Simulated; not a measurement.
# YKS2, PBEsol: a self-consistent calculation at fixed positions

Program: an electronic-structure code (development build), plane waves with its own PAW datasets. The cell is strained, with displaced atoms. It was generated, and needn't be a real material.

## Input

Lengths are in Å, energies in eV and positions fractional. Keys for the starting density, mixing and convergence are left out.

```yaml
crystal:
  lattice:
    - [3.89575, -0.021721, 0.065213]
    - [-1.966686, 3.308051, -0.001491]
    - [0.130829, -2.132952, 7.140278]
  atoms:
    - { symbol: "Y", position: [0.50419, 0.963578, 0.501596] }
    - { symbol: K, position: [0.004229, 0.994126, 0.012333] }
    - { symbol: S, position: [0.240486, 0.467821, 0.715531] }
    - { symbol: S, position: [0.744202, 0.518456, 0.308422] }
kpoints:
  mp_grid: { grid: [5, 6, 3], shift: [0.0, 0.5, 0.5] }
magnetization:
  spin_polarized: false
scf:
  occupations: { method: gaussian, width: 0.0982 }
  lower_state_search: "off"
hamiltonian:
  pseudopotentials: { kind: paw }
  xc: pbesol
basis:
  ecutwfc: 420
```

## Result

- Free energy: -7088.3098 eV per cell, -1772.0774 eV per atom (its zero depends on the PAW datasets)
- Energy extrapolated to zero smearing: -7088.3098 eV per cell
- Valence electrons: 32
- k-points at the start of the run: 45
- Spin: not polarised

Electrons near each atom are the smooth valence density's integral over a sphere (radii in Å: Y 1.40, K 1.40, S 1.32). The spheres may overlap, only waves up to 11 Å⁻¹ are summed, and the values aren't ionic charges.

| Atom | Electrons |
|---|---|
| Y 1 | 9.03 |
| K 2 | 7.90 |
| S 3 | 5.43 |
| S 4 | 5.50 |

Long-wave Fourier components of the smooth valence density, as the integral over the cell of the density times exp(-iG·r), in electrons:

| h k l | d, Å | Re | Im |
|---|---|---|---|
| 0 0 1 | 7.157 | -4.54 | -0.25 |
| 0 0 2 | 3.579 | 6.24 | -0.15 |
| 1 -1 0 | 3.320 | 0.82 | 1.13 |
| 1 0 0 | 3.315 | -0.24 | 0.02 |
| 0 1 -1 | 3.249 | 0.68 | -0.65 |
| 1 -1 1 | 3.233 | 4.82 | -1.85 |
| 0 1 0 | 3.168 | 4.92 | 1.22 |
| 1 0 -1 | 3.152 | 5.26 | -0.52 |
| 1 0 1 | 2.883 | 14.7 | -0.82 |
| 1 -1 -1 | 2.830 | 13.9 | -0.74 |
| 0 1 -2 | 2.786 | 13.4 | 2.89 |
| 1 -1 2 | 2.676 | 1.81 | 0.03 |
| 0 1 1 | 2.639 | 1.87 | -1.23 |
| 1 0 -2 | 2.587 | 2.05 | 1.01 |

This state isn't known to be the ground state.
